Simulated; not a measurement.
# K2SnCl6, PBEsol: a self-consistent calculation at fixed positions

Program: an electronic-structure code (development build), plane waves with its own PAW datasets. The cell is a slab in vacuum. It was generated, and needn't be a real material.

## Input

Lengths are in Å, energies in eV and positions fractional. Keys for the starting density, mixing and convergence are left out.

```yaml
crystal:
  lattice:
    - [7.158816, 0.0, 0.0]
    - [-3.74312, -6.09737, 0.0]
    - [0.0, 0.0, 17.14652549]
  atoms:
    - { symbol: K, position: [0.505295, 0.524805, 0.58535942] }
    - { symbol: K, position: [0.825545, 0.163917, 0.41044537] }
    - { symbol: Sn, position: [0.140871, 0.833888, 0.49743559] }
    - { symbol: Cl, position: [0.320787, 0.161579, 0.41197629] }
    - { symbol: Cl, position: [0.498597, 0.016426, 0.58234175] }
    - { symbol: Cl, position: [0.011557, 0.544707, 0.58955463] }
    - { symbol: Cl, position: [0.849391, 0.679027, 0.41142416] }
    - { symbol: Cl, position: [0.017111, 0.033974, 0.58874249] }
    - { symbol: Cl, position: [0.32162, 0.667578, 0.417335] }
kpoints:
  mp_grid: { grid: [3, 3, 1], shift: [0.5, 0.5, 0.0] }
magnetization:
  spin_polarized: false
scf:
  occupations: { method: fermi_dirac }
hamiltonian:
  pseudopotentials: { kind: paw }
  xc: pbesol
basis:
  ecutwfc: 420
efield:
  axis: 3
  dipole_correction: true
  amplitude: 0.164
```

## Result

- Free energy: -15358.9500 eV per cell, -1706.5500 eV per atom (its zero depends on the PAW datasets)
- Energy extrapolated to zero smearing: -15358.9500 eV per cell
- Valence electrons: 74
- k-points at the start of the run: 5
- Spin: not polarised

Electrons near each atom are the smooth valence density's integral over a sphere (radii in Å: K 1.40, Sn 1.40, Cl 1.28). The spheres may overlap, only waves up to 11 Å⁻¹ are summed, and the values aren't ionic charges.

| Atom | Electrons |
|---|---|
| K 1 | 7.77 |
| K 2 | 7.77 |
| Sn 3 | 12.25 |
| Cl 4 | 6.18 |
| Cl 5 | 6.15 |
| Cl 6 | 6.20 |
| Cl 7 | 6.24 |
| Cl 8 | 6.15 |
| Cl 9 | 6.17 |

Long-wave Fourier components of the smooth valence density, as its integral over the cell times exp(-iG·r), in electrons:

| h k l | d, Å | Re | Im |
|---|---|---|---|
| 0 0 1 | 17.146 | -63.9 | -0.39 |
| 0 0 2 | 8.573 | 38.2 | 0.57 |
| 1 -1 0 | 6.246 | -3.94 | -10.6 |
| 1 0 0 | 6.101 | 7.62 | -9.53 |
| 0 1 0 | 6.097 | 6.24 | 10.3 |
| 1 -1 1 | 5.868 | 4.31 | 11.7 |
| 1 -1 -1 | 5.868 | 3.54 | 8.93 |
| 1 0 1 | 5.748 | -6.38 | 7.88 |
| 1 0 -1 | 5.748 | -7.89 | 10.8 |
| 0 1 1 | 5.745 | -6.89 | -11.7 |
| 0 1 -1 | 5.745 | -5.13 | -8.57 |
| 0 0 3 | 5.715 | -8.25 | -0.50 |
| 1 -1 2 | 5.048 | -4.61 | -12.1 |
| 1 -1 -2 | 5.048 | -3.21 | -7.26 |

This state isn't known to be the ground state.
